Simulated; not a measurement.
# PdCs2Cl6, a composed functional: a self-consistent calculation at fixed positions

Program: an electronic-structure code (development build), plane waves with its own PAW datasets. The cell is a known structure type with other elements put in, then strained and with its atoms displaced. It was generated, and needn't be a real material.

## Input

Lengths are in Å, energies in eV and positions fractional. Keys for the starting density, mixing and convergence are left out.

```yaml
crystal:
  lattice:
    - [-3.839624, 3.962196, 3.981799]
    - [4.012382, -3.951504, 4.139426]
    - [3.827654, 3.939533, -3.971399]
  atoms:
    - { symbol: Pd, position: [0.94847, 0.983808, 0.929748] }
    - { symbol: Cs, position: [0.807115, 0.257202, 0.5463] }
    - { symbol: Cs, position: [0.283217, 0.784285, 0.542827] }
    - { symbol: Cl, position: [0.80324, 0.810162, 0.584649] }
    - { symbol: Cl, position: [0.807379, 0.229839, 0.993751] }
    - { symbol: Cl, position: [0.234237, 0.195981, 0.384164] }
    - { symbol: Cl, position: [0.184863, 0.793479, 0.989689] }
    - { symbol: Cl, position: [0.657167, 0.686515, 0.031106] }
    - { symbol: Cl, position: [0.28756, 0.321916, 0.964979] }
kpoints:
  mp_grid: { grid: [2, 2, 2], shift: [0, 0, 0] }
magnetization:
  spin_polarized: false
scf:
  occupations: { method: fermi_dirac }
hamiltonian:
  pseudopotentials: { kind: paw }
  xc:
    exchange: pbe
    correlation: pbe
    exx: { coeff: 0.325, omega: 0.32 }
basis:
  ecutwfc: 420
```

## Result

The hybrid ran on the mesh above. Its free energy and density were then corrected to a 3×3×3 mesh, by adding the change that a PBE run showed between the two meshes.

- Free energy: -24819.3355 eV per cell, -2757.7039 eV per atom (its zero depends on the PAW datasets)
- Valence electrons: 78
- k-points at the start of the run: 8
- Spin: not polarised

Electrons near each atom are the smooth valence density's integral over a sphere (radii in Å: Pd 1.40, Cs 1.40, Cl 1.28). The spheres may overlap, only waves up to 11 Å⁻¹ are summed, and the values aren't ionic charges.

| Atom | Electrons |
|---|---|
| Pd 1 | 17.76 |
| Cs 2 | 6.72 |
| Cs 3 | 6.70 |
| Cl 4 | 6.73 |
| Cl 5 | 6.32 |
| Cl 6 | 6.21 |
| Cl 7 | 6.23 |
| Cl 8 | 6.05 |
| Cl 9 | 5.99 |

Long-wave Fourier components of the smooth valence density, as the integral over the cell of the density times exp(-iG·r), in electrons:

| h k l | d, Å | Re | Im |
|---|---|---|---|
| 0 1 0 | 5.761 | 18.3 | 1.28 |
| 1 0 0 | 5.669 | 18.0 | 3.59 |
| 0 1 -1 | 5.654 | 12.2 | -5.52 |
| 1 -1 0 | 5.572 | 15.9 | 5.49 |
| 0 0 1 | 5.555 | 15.4 | 9.85 |
| 1 0 -1 | 5.520 | 16.7 | -3.89 |
| 1 1 -1 | 4.058 | 18.3 | -2.89 |
| 1 -1 1 | 3.951 | 11.6 | 5.21 |
| 1 -1 -1 | 3.917 | 16.4 | 0.88 |
| 1 1 0 | 3.328 | 13.7 | 1.95 |
| 0 2 -1 | 3.325 | 15.9 | -2.26 |
| 1 -2 0 | 3.269 | 5.45 | -0.44 |
| 0 1 1 | 3.265 | 3.14 | 6.08 |
| 1 -2 1 | 3.259 | 2.96 | 3.60 |

This state isn't known to be the ground state.
